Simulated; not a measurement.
# O7P2Mg2, r2SCAN: a self-consistent calculation at fixed positions

Program: an electronic-structure code (development build), plane waves with its own PAW datasets. The cell is a known structure type with other elements put in, at an estimated volume. It was generated, and needn't be a real material.

## Input

Lengths are in Å, energies in eV and positions fractional. Keys for the starting density, mixing and convergence are left out.

```yaml
crystal:
  lattice:
    - [3.236658, 4.181995, 0.0]
    - [3.236658, -4.181995, 0.0]
    - [1.12291, 0.0, -4.54428]
  atoms:
    - { symbol: O, position: [0.395, 0.065, 0.292] }
    - { symbol: O, position: [0.935, 0.605, 0.708] }
    - { symbol: O, position: [0.605, 0.935, 0.708] }
    - { symbol: O, position: [0.065, 0.395, 0.292] }
    - { symbol: P, position: [0.23, 0.23, 0.108] }
    - { symbol: P, position: [0.77, 0.77, 0.892] }
    - { symbol: O, position: [0.406, 0.406, 0.761] }
    - { symbol: O, position: [0.594, 0.594, 0.239] }
    - { symbol: O, position: [0.0, 0.0, 0.0] }
    - { symbol: Mg, position: [0.303, 0.697, 0.5] }
    - { symbol: Mg, position: [0.697, 0.303, 0.5] }
kpoints:
  mp_grid: { grid: [4, 4, 4], shift: [0.0, 0.0, 0.5] }
magnetization:
  spin_polarized: false
scf:
  occupations: { method: fermi_dirac, width: 0.0685 }
  lower_state_search: "off"
hamiltonian:
  pseudopotentials: { kind: paw }
  xc: r2scan
basis:
  ecutwfc: 500
```

## Result

- Free energy: -9360.3059 eV per cell, -850.9369 eV per atom (its zero depends on the PAW datasets)
- Energy extrapolated to zero smearing: -9360.3059 eV per cell
- Valence electrons: 72
- k-points at the start of the run: 20
- Spin: not polarised

Electrons near each atom are the smooth valence density's integral over a sphere (radii in Å: O 0.95, P 1.39, Mg 1.40). The spheres may overlap, only waves up to 11 Å⁻¹ are summed, and the values aren't ionic charges.

| Atom | Electrons |
|---|---|
| O 1 | 5.86 |
| O 2 | 5.86 |
| O 3 | 5.86 |
| O 4 | 5.86 |
| P 5 | 7.31 |
| P 6 | 7.31 |
| O 7 | 5.78 |
| O 8 | 5.78 |
| O 9 | 5.92 |
| Mg 10 | 9.72 |
| Mg 11 | 9.72 |

Long-wave Fourier components of the smooth valence density, as its integral over the cell times exp(-iG·r), in electrons:

| h k l | d, Å | Re | Im |
|---|---|---|---|
| 0 1 0 | 5.024 | -7.06 | 0.00 |
| 1 0 0 | 5.024 | -7.06 | 0.00 |
| 0 0 1 | 4.544 | -11.6 | 0.00 |
| 1 -1 0 | 4.182 | -1.92 | 0.00 |
| 0 1 1 | 3.747 | 2.63 | 0.00 |
| 1 0 1 | 3.747 | 2.63 | 0.00 |
| 1 1 0 | 3.142 | 1.39 | 0.00 |
| 0 1 -1 | 3.088 | 14.4 | 0.00 |
| 1 0 -1 | 3.088 | 14.4 | 0.00 |
| 1 -1 1 | 3.077 | 21.0 | 0.00 |
| 1 -1 -1 | 3.077 | 21.0 | 0.00 |
| 1 1 1 | 2.935 | -19.9 | 0.00 |
| 1 -2 0 | 2.549 | 6.65 | 0.00 |
| 2 -1 0 | 2.549 | 6.65 | 0.00 |

This state isn't known to be the ground state.
